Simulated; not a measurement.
# Eu8Ge4, r2SCAN: a self-consistent calculation at fixed positions

Program: an electronic-structure code (development build), plane waves with its own PAW datasets. The cell is strained, with displaced atoms. It was generated, and needn't be a real material.

## Input

Lengths are in Å, energies in eV and positions fractional. Keys for the starting density, mixing and convergence are left out.

```yaml
crystal:
  lattice:
    - [7.72639, -0.004915, 0.006392]
    - [-0.003171, 4.973667, -0.003047]
    - [0.007649, -0.00565, 9.203255]
  atoms:
    - { symbol: Eu, position: [0.021103, 0.256892, 0.67965] }
    - { symbol: Eu, position: [0.484293, 0.746046, 0.182949] }
    - { symbol: Eu, position: [0.51268, 0.254142, 0.808704] }
    - { symbol: Eu, position: [0.982012, 0.745335, 0.314094] }
    - { symbol: Ge, position: [0.239057, 0.25452, 0.407159] }
    - { symbol: Ge, position: [0.248984, 0.755903, 0.905859] }
    - { symbol: Ge, position: [0.748748, 0.242866, 0.098792] }
    - { symbol: Ge, position: [0.752288, 0.748238, 0.602411] }
    - { symbol: Eu, position: [0.152562, 0.250999, 0.084458] }
    - { symbol: Eu, position: [0.347732, 0.761895, 0.580785] }
    - { symbol: Eu, position: [0.65573, 0.240517, 0.421418] }
    - { symbol: Eu, position: [0.842857, 0.748723, 0.917672] }
kpoints:
  mp_grid: { grid: [3, 4, 2], shift: [0.0, 0.5, 0.0] }
magnetization:
  spin_polarized: false
scf:
  occupations: { method: fermi_dirac }
  lower_state_search: standard
hamiltonian:
  pseudopotentials: { kind: paw }
  xc: r2scan
basis:
  ecutwfc: 500
```

## Result

- Free energy: -87401.2194 eV per cell, -7283.4350 eV per atom (its zero depends on the PAW datasets)
- Energy extrapolated to zero smearing: -87400.5991 eV per cell
- Valence electrons: 192
- k-points at the start of the run: 12
- Spin: not polarised

Electrons near each atom are the smooth valence density's integral over a sphere (radii in Å: Eu 1.40, Ge 1.40). The spheres may overlap, only waves up to 11 Å⁻¹ are summed, and the values aren't ionic charges.

| Atom | Electrons |
|---|---|
| Eu 1 | 14.70 |
| Eu 2 | 14.71 |
| Eu 3 | 14.72 |
| Eu 4 | 14.72 |
| Ge 5 | 12.97 |
| Ge 6 | 12.96 |
| Ge 7 | 12.96 |
| Ge 8 | 12.97 |
| Eu 9 | 14.79 |
| Eu 10 | 14.80 |
| Eu 11 | 14.78 |
| Eu 12 | 14.78 |

Long-wave Fourier components of the smooth valence density, as the integral over the cell of the density times exp(-iG·r), in electrons:

| h k l | d, Å | Re | Im |
|---|---|---|---|
| 0 0 1 | 9.203 | -1.04 | 0.41 |
| 1 0 0 | 7.726 | 0.84 | -0.12 |
| 1 0 1 | 5.922 | 4.87 | -1.06 |
| 1 0 -1 | 5.913 | 4.47 | 1.59 |
| 0 1 0 | 4.974 | 0.46 | 0.00 |
| 0 0 2 | 4.602 | 7.97 | -2.73 |
| 0 1 -1 | 4.378 | 5.01 | 1.86 |
| 0 1 1 | 4.373 | -5.66 | 1.79 |
| 1 -1 0 | 4.184 | -0.42 | 1.07 |
| 1 1 0 | 4.180 | -2.27 | -0.75 |
| 1 0 2 | 3.956 | 5.95 | -0.20 |
| 1 0 -2 | 3.951 | -4.47 | -2.04 |
| 2 0 0 | 3.863 | -15.8 | -1.60 |
| 1 -1 1 | 3.812 | -1.32 | 0.52 |

This state isn't known to be the ground state. Spin polarisation was switched off, and a magnetic state may lie much lower.
